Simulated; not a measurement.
# IGeO4Bi2, r2SCAN: a self-consistent calculation at fixed positions

Program: an electronic-structure code (development build), plane waves with its own PAW datasets. The cell is a known structure type with other elements put in, then strained and with its atoms displaced. It was generated, and needn't be a real material.

## Input

Lengths are in Å, energies in eV and positions fractional. Keys for the starting density, mixing and convergence are left out.

```yaml
crystal:
  lattice:
    - [3.814614, 0.034523, -0.12596]
    - [0.034523, 3.867758, 0.051714]
    - [-0.297771, 0.122253, 9.358845]
  atoms:
    - { symbol: I, position: [0.004363, 0.995782, 0.499655] }
    - { symbol: Ge, position: [0.006375, 0.996425, 0.004159] }
    - { symbol: O, position: [0.494315, 0.002036, 0.852831] }
    - { symbol: O, position: [0.002481, 0.503043, 0.852966] }
    - { symbol: O, position: [0.506927, 0.001715, 0.1548] }
    - { symbol: O, position: [0.997572, 0.500352, 0.151387] }
    - { symbol: Bi, position: [0.502026, 0.492269, 0.730993] }
    - { symbol: Bi, position: [0.496383, 0.48694, 0.270816] }
kpoints:
  mp_grid: { grid: [5, 5, 2], shift: [0.0, 0.0, 0.5] }
magnetization:
  spin_polarized: false
scf:
  occupations: { method: fermi_dirac }
  lower_state_search: "off"
hamiltonian:
  pseudopotentials: { kind: paw }
  xc: r2scan
basis:
  ecutwfc: 500
```

## Result

- Free energy: -38924.1026 eV per cell, -4865.5128 eV per atom (its zero depends on the PAW datasets)
- Energy extrapolated to zero smearing: -38924.0540 eV per cell
- Valence electrons: 85
- k-points at the start of the run: 25
- Spin: not polarised

Electrons near each atom are the smooth valence density's integral over a sphere (radii in Å: I 1.40, Ge 1.40, O 0.95, Bi 1.40). The spheres may overlap, only waves up to 11 Å⁻¹ are summed, and the values aren't ionic charges.

| Atom | Electrons |
|---|---|
| I 1 | 15.19 |
| Ge 2 | 12.35 |
| O 3 | 5.62 |
| O 4 | 5.64 |
| O 5 | 5.64 |
| O 6 | 5.65 |
| Bi 7 | 12.76 |
| Bi 8 | 12.79 |

Long-wave Fourier components of the smooth valence density, as its integral over the cell times exp(-iG·r), in electrons:

| h k l | d, Å | Re | Im |
|---|---|---|---|
| 0 0 1 | 9.341 | 7.58 | -0.62 |
| 0 0 2 | 4.671 | -2.99 | -0.03 |
| 0 1 0 | 3.866 | 3.51 | -0.71 |
| 1 0 0 | 3.808 | 3.51 | -0.81 |
| 1 0 -1 | 3.610 | 1.12 | 0.18 |
| 0 1 1 | 3.607 | 0.70 | -0.33 |
| 0 1 -1 | 3.538 | 1.47 | 0.45 |
| 1 0 1 | 3.449 | 1.48 | -0.31 |
| 0 0 3 | 3.114 | -12.2 | 0.07 |
| 1 0 -2 | 3.050 | 34.9 | 0.08 |
| 0 1 2 | 3.019 | 34.8 | 0.90 |
| 0 1 -2 | 2.939 | 33.9 | 1.98 |
| 1 0 2 | 2.862 | 34.0 | -1.26 |
| 1 1 0 | 2.740 | 15.6 | 1.05 |

This state isn't known to be the ground state.
